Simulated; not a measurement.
# PtF6Zn, PBE: a self-consistent calculation at fixed positions

Program: an electronic-structure code (development build), plane waves with its own PAW datasets. The cell matches entry 1536605 of the Crystallography Open Database, at 1.011 times its volume per atom.

## Input

Lengths are in Å, energies in eV and positions fractional. Keys for the starting density, mixing and convergence are left out.

```yaml
crystal:
  lattice:
    - [2.49875, 4.327956, 0.0]
    - [-2.49875, 4.327956, 0.0]
    - [0.0, -2.885304, 4.622858]
  atoms:
    - { symbol: Pt, position: [0.0, 0.0, 0.0] }
    - { symbol: F, position: [0.234, 0.644, 0.745] }
    - { symbol: F, position: [0.867, 0.234, 0.745] }
    - { symbol: F, position: [0.644, 0.867, 0.745] }
    - { symbol: F, position: [0.766, 0.356, 0.255] }
    - { symbol: F, position: [0.133, 0.766, 0.255] }
    - { symbol: F, position: [0.356, 0.133, 0.255] }
    - { symbol: Zn, position: [0.5, 0.5, 0.5] }
kpoints:
  mp_grid: { grid: [4, 4, 4], shift: [0.0, 0.0, 0.5] }
magnetization:
  spin_polarized: false
scf:
  occupations: { method: fermi_dirac }
  lower_state_search: "off"
hamiltonian:
  pseudopotentials: { kind: paw }
  xc: pbe
basis:
  ecutwfc: 420
```

## Result

- Free energy: -20688.7286 eV per cell, -2586.0911 eV per atom (its zero depends on the PAW datasets)
- Energy extrapolated to zero smearing: -20688.7286 eV per cell
- Valence electrons: 72
- k-points at the start of the run: 12
- Spin: not polarised

Electrons near each atom are the smooth valence density's integral over a sphere (radii in Å: Pt 1.40, F 0.96, Zn 1.40). The spheres may overlap, only waves up to 11 Å⁻¹ are summed, and the values aren't ionic charges.

| Atom | Electrons |
|---|---|
| Pt 1 | 17.96 |
| F 2 | 6.77 |
| F 3 | 6.77 |
| F 4 | 6.77 |
| F 5 | 6.77 |
| F 6 | 6.77 |
| F 7 | 6.77 |
| Zn 8 | 11.90 |

Long-wave Fourier components of the smooth valence density, as its integral over the cell times exp(-iG·r), in electrons:

| h k l | d, Å | Re | Im |
|---|---|---|---|
| 0 0 1 | 4.623 | 2.85 | 0.00 |
| 1 1 -1 | 4.131 | 5.53 | 0.00 |
| 0 1 0 | 4.131 | 5.53 | 0.00 |
| 1 0 0 | 4.131 | 5.53 | 0.00 |
| 1 1 0 | 3.671 | 27.6 | 0.00 |
| 0 1 -1 | 3.671 | 27.6 | 0.00 |
| 1 0 -1 | 3.671 | 27.6 | 0.00 |
| 0 1 1 | 2.706 | 12.0 | 0.00 |
| 1 0 1 | 2.706 | 12.0 | 0.00 |
| 1 1 -2 | 2.706 | 12.0 | 0.00 |
| 1 2 -1 | 2.499 | 3.29 | 0.00 |
| 1 -1 0 | 2.499 | 3.29 | 0.00 |
| 2 1 -1 | 2.499 | 3.29 | 0.00 |
| 0 1 -2 | 2.335 | -0.82 | 0.00 |

This state isn't known to be the ground state.
